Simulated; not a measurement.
# O2Sn2F2Ca2, a composed functional: a self-consistent calculation at fixed positions

Program: an electronic-structure code (development build), plane waves with its own PAW datasets. The cell is a known structure type with other elements put in, at an estimated volume. It was generated, and needn't be a real material.

## Input

Lengths are in Å, energies in eV and positions fractional. Keys for the starting density, mixing and convergence are left out.

```yaml
crystal:
  lattice:
    - [2.625337, 2.625337, 0.0]
    - [2.625337, -2.625337, 0.0]
    - [0.0, 0.0, -13.312811]
  atoms:
    - { symbol: O, position: [0.25, 0.25, 0.0] }
    - { symbol: O, position: [0.75, 0.75, 0.0] }
    - { symbol: Sn, position: [0.25, 0.75, 0.9051] }
    - { symbol: Sn, position: [0.75, 0.25, 0.0949] }
    - { symbol: F, position: [0.25, 0.25, 0.5] }
    - { symbol: F, position: [0.75, 0.75, 0.5] }
    - { symbol: Ca, position: [0.25, 0.75, 0.5994] }
    - { symbol: Ca, position: [0.75, 0.25, 0.4006] }
kpoints:
  mp_grid: { grid: [5, 5, 2], shift: [0.5, 0.5, 0.0] }
magnetization:
  spin_polarized: false
scf:
  occupations: { method: fermi_dirac }
  lower_state_search: "off"
hamiltonian:
  pseudopotentials: { kind: paw }
  xc: { exchange: b88, correlation: lda }
basis:
  ecutwfc: 420
```

## Result

- Free energy: -18684.6001 eV per cell, -2335.5750 eV per atom (its zero depends on the PAW datasets)
- Energy extrapolated to zero smearing: -18684.5272 eV per cell
- Valence electrons: 74
- k-points at the start of the run: 12
- Spin: not polarised

Electrons near each atom are the smooth valence density's integral over a sphere (radii in Å: O 0.95, Sn 1.40, F 0.96, Ca 1.40). The spheres may overlap, only waves up to 11 Å⁻¹ are summed, and the values aren't ionic charges.

| Atom | Electrons |
|---|---|
| O 1 | 5.72 |
| O 2 | 5.72 |
| Sn 3 | 12.19 |
| Sn 4 | 12.19 |
| F 5 | 6.79 |
| F 6 | 6.79 |
| Ca 7 | 8.50 |
| Ca 8 | 8.50 |

Long-wave Fourier components of the smooth valence density, as its integral over the cell times exp(-iG·r), in electrons:

| h k l | d, Å | Re | Im |
|---|---|---|---|
| 0 0 1 | 13.313 | 4.86 | 0.00 |
| 0 0 2 | 6.656 | 39.0 | 0.00 |
| 0 0 3 | 4.438 | -2.32 | 0.00 |
| 0 1 1 | 3.576 | -17.9 | 0.00 |
| 0 1 -1 | 3.576 | 17.9 | 0.00 |
| 1 0 1 | 3.576 | 17.9 | 0.00 |
| 1 0 -1 | 3.576 | -17.9 | 0.00 |
| 0 0 4 | 3.328 | -1.25 | 0.00 |
| 0 1 2 | 3.243 | -4.99 | 0.00 |
| 0 1 -2 | 3.243 | 4.99 | 0.00 |
| 1 0 2 | 3.243 | 4.99 | 0.00 |
| 1 0 -2 | 3.243 | -4.99 | 0.00 |
| 0 1 3 | 2.848 | -25.5 | 0.00 |
| 0 1 -3 | 2.848 | 25.5 | 0.00 |

This state isn't known to be the ground state.
